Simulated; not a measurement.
# Li8Ca4, r2SCAN: a self-consistent calculation at fixed positions

Program: an electronic-structure code (development build), plane waves with its own PAW datasets. The cell matches entry 1527864 of the Crystallography Open Database, at 1.010 times its volume per atom.

## Input

Lengths are in Å, energies in eV and positions fractional. Keys for the starting density, mixing and convergence are left out.

```yaml
crystal:
  lattice:
    - [6.28778, 0.0, 0.0]
    - [-3.14389, 5.44538, 0.0]
    - [0.0, 0.0, 10.251248]
  atoms:
    - { symbol: Li, position: [0.167, 0.334, 0.25] }
    - { symbol: Li, position: [0.833, 0.167, 0.75] }
    - { symbol: Li, position: [0.666, 0.833, 0.25] }
    - { symbol: Li, position: [0.833, 0.666, 0.75] }
    - { symbol: Li, position: [0.167, 0.833, 0.25] }
    - { symbol: Li, position: [0.334, 0.167, 0.75] }
    - { symbol: Ca, position: [0.3333, 0.6667, 0.0627] }
    - { symbol: Ca, position: [0.6666, 0.3333, 0.5627] }
    - { symbol: Ca, position: [0.3333, 0.6667, 0.4373] }
    - { symbol: Ca, position: [0.6667, 0.3334, 0.9373] }
    - { symbol: Li, position: [0.0, 0.0, 0.0] }
    - { symbol: Li, position: [0.0, 0.0, 0.5] }
kpoints:
  mp_grid: { grid: [4, 4, 2], shift: [0.0, 0.0, 0.5] }
magnetization:
  spin_polarized: false
scf:
  occupations: { method: fermi_dirac }
  lower_state_search: "off"
hamiltonian:
  pseudopotentials: { kind: paw }
  xc: r2scan
basis:
  ecutwfc: 500
```

## Result

- Free energy: -8921.7095 eV per cell, -743.4758 eV per atom (its zero depends on the PAW datasets)
- Energy extrapolated to zero smearing: -8921.5360 eV per cell
- Valence electrons: 64
- k-points at the start of the run: 10
- Spin: not polarised

Electrons near each atom are the smooth valence density's integral over a sphere (radii in Å: Li 1.40, Ca 1.40). The spheres may overlap, only waves up to 11 Å⁻¹ are summed, and the values aren't ionic charges.

| Atom | Electrons |
|---|---|
| Li 1 | 2.59 |
| Li 2 | 2.59 |
| Li 3 | 2.59 |
| Li 4 | 2.59 |
| Li 5 | 2.59 |
| Li 6 | 2.59 |
| Ca 7 | 8.40 |
| Ca 8 | 8.40 |
| Ca 9 | 8.40 |
| Ca 10 | 8.40 |
| Li 11 | 2.47 |
| Li 12 | 2.47 |

Long-wave Fourier components of the smooth valence density, as its integral over the cell times exp(-iG·r), in electrons:

| h k l | d, Å | Re | Im |
|---|---|---|---|
| 1 0 0 | 5.445 | -8.58 | 0.00 |
| 0 1 0 | 5.445 | -8.58 | 0.00 |
| 1 -1 0 | 5.445 | -8.58 | -0.01 |
| 0 0 2 | 5.126 | 11.8 | 0.00 |
| 0 1 1 | 4.809 | 14.0 | 0.00 |
| 0 1 -1 | 4.809 | -14.0 | 0.00 |
| 1 0 1 | 4.809 | -14.0 | 0.00 |
| 1 0 -1 | 4.809 | 14.0 | 0.00 |
| 1 -1 1 | 4.809 | 14.0 | 0.00 |
| 1 -1 -1 | 4.809 | -14.0 | 0.00 |
| 1 0 2 | 3.732 | -6.73 | 0.00 |
| 1 0 -2 | 3.732 | -6.72 | 0.00 |
| 0 1 2 | 3.732 | -6.73 | 0.00 |
| 0 1 -2 | 3.732 | -6.72 | 0.00 |

This state isn't known to be the ground state.
